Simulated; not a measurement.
# Ag3Ca3As3, r2SCAN: a self-consistent calculation at fixed positions

Program: an electronic-structure code (development build), plane waves with its own PAW datasets. The cell is strained, with displaced atoms. It was generated, and needn't be a real material.

## Input

Lengths are in Å, energies in eV and positions fractional. Keys for the starting density, mixing and convergence are left out.

```yaml
crystal:
  lattice:
    - [7.197995, -0.013159, 0.036763]
    - [-3.610394, 6.119252, -0.024204]
    - [0.021791, -0.003985, 4.344799]
  atoms:
    - { symbol: Ag, position: [0.267041, 0.042785, 0.031666] }
    - { symbol: Ag, position: [0.734301, 0.785006, 0.998388] }
    - { symbol: Ag, position: [0.036972, 0.266071, 0.964818] }
    - { symbol: Ca, position: [0.627462, 0.045254, 0.540264] }
    - { symbol: Ca, position: [0.409366, 0.403627, 0.534242] }
    - { symbol: Ca, position: [0.99915, 0.592648, 0.519421] }
    - { symbol: As, position: [0.343106, 0.686923, 0.006079] }
    - { symbol: As, position: [0.688672, 0.344187, 0.010385] }
    - { symbol: As, position: [0.976621, 0.953149, 0.501262] }
kpoints:
  mp_grid: { grid: [3, 3, 4], shift: [0.5, 0.0, 0.0] }
magnetization:
  spin_polarized: false
scf:
  occupations: { method: fermi_dirac }
  lower_state_search: "off"
hamiltonian:
  pseudopotentials: { kind: paw }
  xc: r2scan
basis:
  ecutwfc: 500
```

## Result

- Free energy: -42877.7460 eV per cell, -4764.1940 eV per atom (its zero depends on the PAW datasets)
- Energy extrapolated to zero smearing: -42877.7435 eV per cell
- Valence electrons: 132
- k-points at the start of the run: 19
- Spin: not polarised

Electrons near each atom are the smooth valence density's integral over a sphere (radii in Å: Ag 1.40, Ca 1.40, As 1.40). The spheres may overlap, only waves up to 11 Å⁻¹ are summed, and the values aren't ionic charges.

| Atom | Electrons |
|---|---|
| Ag 1 | 18.10 |
| Ag 2 | 18.19 |
| Ag 3 | 18.12 |
| Ca 4 | 8.50 |
| Ca 5 | 8.44 |
| Ca 6 | 8.54 |
| As 7 | 14.19 |
| As 8 | 14.22 |
| As 9 | 14.23 |

Long-wave Fourier components of the smooth valence density, as the integral over the cell of the density times exp(-iG·r), in electrons:

| h k l | d, Å | Re | Im |
|---|---|---|---|
| 1 -1 0 | 6.213 | 13.6 | 2.68 |
| 1 0 0 | 6.193 | 9.44 | 0.86 |
| 0 1 0 | 6.113 | 12.8 | -2.15 |
| 0 0 1 | 4.345 | 36.8 | 3.58 |
| 2 -1 0 | 3.599 | 9.57 | 10.0 |
| 1 -1 1 | 3.577 | -8.22 | 6.94 |
| 1 0 1 | 3.570 | -10.2 | -2.17 |
| 1 -2 0 | 3.552 | 22.6 | -15.9 |
| 0 1 -1 | 3.544 | -4.63 | -1.54 |
| 1 -1 -1 | 3.544 | 4.63 | 6.61 |
| 1 0 -1 | 3.544 | -5.55 | -7.00 |
| 1 1 0 | 3.541 | 2.54 | -9.30 |
| 0 1 1 | 3.538 | 0.87 | -6.62 |
| 2 -2 0 | 3.106 | -1.53 | 3.98 |

This state isn't known to be the ground state.
